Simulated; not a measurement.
# O8P2Sc2Ir, PBE: a self-consistent calculation at fixed positions

Program: an electronic-structure code (development build), plane waves with its own PAW datasets. The cell is a crystal's, with a point defect. It was generated, and needn't be a real material.

## Input

Lengths are in Å, energies in eV and positions fractional. Keys for the starting density, mixing and convergence are left out.

```yaml
crystal:
  lattice:
    - [-3.41751, 3.542523, 3.096602]
    - [3.401735, -3.408213, 2.926269]
    - [3.369526, 3.360229, -2.944172]
  atoms:
    - { symbol: O, position: [0.535956, 0.34109, 0.190705] }
    - { symbol: O, position: [0.096724, 0.398739, 0.306217] }
    - { symbol: O, position: [0.144459, 0.341718, 0.803036] }
    - { symbol: O, position: [0.094438, 0.791539, 0.68809] }
    - { symbol: O, position: [0.214176, 0.90699, 0.3106] }
    - { symbol: O, position: [0.65626, 0.458489, 0.801041] }
    - { symbol: O, position: [0.597504, 0.907142, 0.694777] }
    - { symbol: O, position: [0.654833, 0.848249, 0.19273] }
    - { symbol: P, position: [0.500962, 0.50493, 0.996662] }
    - { symbol: P, position: [0.256229, 0.749779, 0.503477] }
    - { symbol: Sc, position: [0.998979, 0.004057, 0.004035] }
    - { symbol: Sc, position: [0.749408, 0.246724, 0.495796] }
    - { symbol: Ir, position: [0.326486, 0.371052, 0.57377] }
kpoints:
  mp_grid: { grid: [4, 4, 4], shift: [0.5, 0.0, 0.0] }
magnetization:
  spin_polarized: false
scf:
  occupations: { method: fermi_dirac }
  lower_state_search: "off"
hamiltonian:
  pseudopotentials: { kind: paw }
  xc: pbe
basis:
  ecutwfc: 420
```

## Result

- Free energy: -22257.9477 eV per cell, -1712.1498 eV per atom (its zero depends on the PAW datasets)
- Energy extrapolated to zero smearing: -22257.8881 eV per cell
- Valence electrons: 97
- k-points at the start of the run: 32
- Spin: not polarised

Electrons near each atom are the smooth valence density's integral over a sphere (radii in Å: O 0.95, P 1.39, Sc 1.40, Ir 1.40). The spheres may overlap, only waves up to 11 Å⁻¹ are summed, and the values aren't ionic charges.

| Atom | Electrons |
|---|---|
| O 1 | 5.79 |
| O 2 | 6.05 |
| O 3 | 5.92 |
| O 4 | 5.82 |
| O 5 | 5.85 |
| O 6 | 6.09 |
| O 7 | 5.81 |
| O 8 | 5.85 |
| P 9 | 8.78 |
| P 10 | 8.51 |
| Sc 11 | 9.66 |
| Sc 12 | 9.71 |
| Ir 13 | 17.87 |

Long-wave Fourier components of the smooth valence density, as its integral over the cell times exp(-iG·r), in electrons:

| h k l | d, Å | Re | Im |
|---|---|---|---|
| 1 -1 0 | 4.865 | 12.9 | 4.34 |
| 0 0 1 | 4.798 | -12.5 | 6.00 |
| 1 0 0 | 4.638 | -3.37 | -8.80 |
| 1 0 -1 | 4.509 | 3.07 | 10.6 |
| 0 1 0 | 4.487 | -5.40 | -12.9 |
| 0 1 -1 | 4.438 | 6.80 | 15.5 |
| 1 -1 1 | 3.449 | 11.2 | 2.18 |
| 1 -1 -1 | 3.385 | 13.8 | -6.79 |
| 1 1 -1 | 3.009 | 6.57 | -7.28 |
| 2 -1 0 | 2.797 | -2.74 | -7.82 |
| 1 0 1 | 2.767 | 6.22 | 6.71 |
| 2 -1 -1 | 2.752 | -3.62 | 8.08 |
| 0 1 1 | 2.717 | 7.03 | 1.31 |
| 1 -2 1 | 2.703 | 4.36 | -8.43 |

This state isn't known to be the ground state.
